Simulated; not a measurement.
# SeCOH4, B3LYP: a self-consistent calculation at fixed positions

Program: an electronic-structure code (development build), plane waves with its own PAW datasets. The system is an isolated atom, molecule or cluster in a periodic box.

## Input

Lengths are in Å, energies in eV and positions fractional. Keys for the starting density, mixing and convergence are left out.

```yaml
crystal:
  lattice:
    - [12.828933, 0.0, 0.0]
    - [0.0, 14.60447, 0.0]
    - [0.0, 0.0, 13.177408]
  atoms:
    - { symbol: Se, position: [0.528887085, 0.490903395, 0.410233602] }
    - { symbol: C, position: [0.500820879, 0.429957725, 0.534153441] }
    - { symbol: O, position: [0.421376857, 0.567299961, 0.414216117] }
    - { symbol: H, position: [0.578623143, 0.409437219, 0.571995972] }
    - { symbol: H, position: [0.45897454, 0.47789208, 0.589766398] }
    - { symbol: H, position: [0.458419124, 0.370148026, 0.516958288] }
    - { symbol: H, position: [0.443089561, 0.629851974, 0.410769051] }
kpoints:
  mp_grid: { grid: [1, 1, 1], shift: [0, 0, 0] }
magnetization:
  spin_polarized: true
scf:
  occupations: { method: fermi_dirac }
hamiltonian:
  pseudopotentials: { kind: paw }
  xc: b3lyp
total_charge: 1
basis:
  ecutwfc: 420
```

## Result

- Free energy: -6357.3081 eV per cell, -908.1869 eV per atom (its zero depends on the PAW datasets)
- Energy extrapolated to zero smearing: -6357.3081 eV per cell
- Valence electrons: 29
- k-points at the start of the run: 1
- Spin: collinear
- Total spin moment of the cell: about 1.0 μB

Electrons near each atom are the smooth valence density's integral over a sphere (radii in Å: Se 1.40, C 1.06, O 0.95, H 0.66). The spheres may overlap, only waves up to 11 Å⁻¹ are summed, and the values aren't ionic charges. The spin moments are the program's own, from other spheres that don't overlap.

| Atom | Electrons | Spin moment, μB |
|---|---|---|
| Se 1 | 15.25 | 0.20 |
| C 2 | 4.41 | 0.00 |
| O 3 | 5.84 | 0.05 |
| H 4 | 0.77 | 0.01 |
| H 5 | 0.78 | 0.00 |
| H 6 | 0.90 | 0.02 |
| H 7 | 1.05 | 0.01 |

Long-wave Fourier components of the smooth valence density, as its integral over the cell times exp(-iG·r), in electrons:

| h k l | d, Å | Re | Im |
|---|---|---|---|
| 0 1 0 | 14.604 | -26.9 | -0.75 |
| 0 0 1 | 13.177 | -24.8 | -9.76 |
| 1 0 0 | 12.829 | -27.1 | -0.46 |
| 0 1 1 | 9.784 | 24.7 | 10.3 |
| 0 1 -1 | 9.784 | 21.2 | -8.48 |
| 1 1 0 | 9.638 | 26.8 | 1.10 |
| 1 -1 0 | 9.638 | 23.7 | -0.83 |
| 1 0 1 | 9.192 | 23.0 | 9.52 |
| 1 0 -1 | 9.192 | 23.4 | -8.66 |
| 1 1 1 | 7.779 | -24.3 | -10.7 |
| 1 1 -1 | 7.779 | -21.3 | 8.23 |
| 1 -1 1 | 7.779 | -18.7 | -7.15 |
| 1 -1 -1 | 7.779 | -21.8 | 8.99 |
| 0 2 0 | 7.302 | 21.6 | 1.22 |

This state isn't known to be the ground state.
